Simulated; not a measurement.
# O2N3H8C2, PBE: a self-consistent calculation at fixed positions

Program: an electronic-structure code (development build), plane waves with its own PAW datasets. The cell is a crystal's, with a point defect. It was generated, and needn't be a real material.

## Input

Lengths are in Å, energies in eV and positions fractional. Keys for the starting density, mixing and convergence are left out.

```yaml
crystal:
  lattice:
    - [5.497812, -0.009925, 0.021625]
    - [-0.009925, 5.53314, -0.012138]
    - [0.018167, -0.010197, 4.748358]
  atoms:
    - { symbol: O, position: [0.989199, 0.491987, 0.598456] }
    - { symbol: O, position: [0.502824, 0.002929, 0.406332] }
    - { symbol: "N", position: [0.14643, 0.646093, 0.178444] }
    - { symbol: "N", position: [0.851311, 0.352746, 0.17469] }
    - { symbol: "N", position: [0.356124, 0.141498, 0.828106] }
    - { symbol: H, position: [0.254085, 0.763214, 0.286182] }
    - { symbol: H, position: [0.749687, 0.743968, 0.713866] }
    - { symbol: H, position: [0.751216, 0.245093, 0.286872] }
    - { symbol: H, position: [0.249212, 0.263103, 0.705425] }
    - { symbol: H, position: [0.14834, 0.646526, 0.970301] }
    - { symbol: H, position: [0.646493, 0.846646, 0.041243] }
    - { symbol: H, position: [0.861092, 0.359371, 0.970246] }
    - { symbol: H, position: [0.358281, 0.144146, 0.032371] }
    - { symbol: C, position: [0.989518, 0.502126, 0.336327] }
    - { symbol: C, position: [0.499569, 0.997279, 0.660798] }
kpoints:
  mp_grid: { grid: [4, 3, 4], shift: [0.5, 0.0, 0.0] }
magnetization:
  spin_polarized: false
scf:
  occupations: { method: fermi_dirac, width: 0.0291 }
  lower_state_search: "off"
hamiltonian:
  pseudopotentials: { kind: paw }
  xc: pbe
total_charge: 1
basis:
  ecutwfc: 420
```

## Result

- Free energy: -2913.1563 eV per cell, -194.2104 eV per atom (its zero depends on the PAW datasets)
- Energy extrapolated to zero smearing: -2913.1563 eV per cell
- Valence electrons: 42
- k-points at the start of the run: 24
- Spin: not polarised

Electrons near each atom are the smooth valence density's integral over a sphere (radii in Å: O 0.95, N 1.02, H 0.66, C 1.06). The spheres may overlap, only waves up to 11 Å⁻¹ are summed, and the values aren't ionic charges.

| Atom | Electrons |
|---|---|
| O 1 | 5.93 |
| O 2 | 5.92 |
| N 3 | 5.56 |
| N 4 | 5.67 |
| N 5 | 5.49 |
| H 6 | 0.95 |
| H 7 | 0.37 |
| H 8 | 1.04 |
| H 9 | 0.82 |
| H 10 | 0.99 |
| H 11 | 0.37 |
| H 12 | 1.02 |
| H 13 | 1.02 |
| C 14 | 5.48 |
| C 15 | 4.93 |

Long-wave Fourier components of the smooth valence density, as its integral over the cell times exp(-iG·r), in electrons:

| h k l | d, Å | Re | Im |
|---|---|---|---|
| 0 1 0 | 5.533 | -2.83 | -3.72 |
| 1 0 0 | 5.498 | 2.77 | -2.79 |
| 0 0 1 | 4.748 | -3.70 | -3.96 |
| 1 -1 0 | 3.907 | -23.4 | -4.18 |
| 1 1 0 | 3.893 | -17.7 | -0.71 |
| 0 1 -1 | 3.611 | -3.81 | -5.80 |
| 1 0 1 | 3.607 | 3.73 | -6.40 |
| 0 1 1 | 3.596 | 1.68 | 3.46 |
| 1 0 -1 | 3.580 | -1.61 | 2.90 |
| 1 -1 1 | 3.030 | 8.81 | 7.06 |
| 1 1 1 | 3.014 | 8.28 | -6.49 |
| 1 1 -1 | 3.007 | 7.53 | 7.02 |
| 1 -1 -1 | 3.004 | 3.21 | -10.0 |
| 0 2 0 | 2.767 | 7.29 | -2.72 |

This state isn't known to be the ground state.
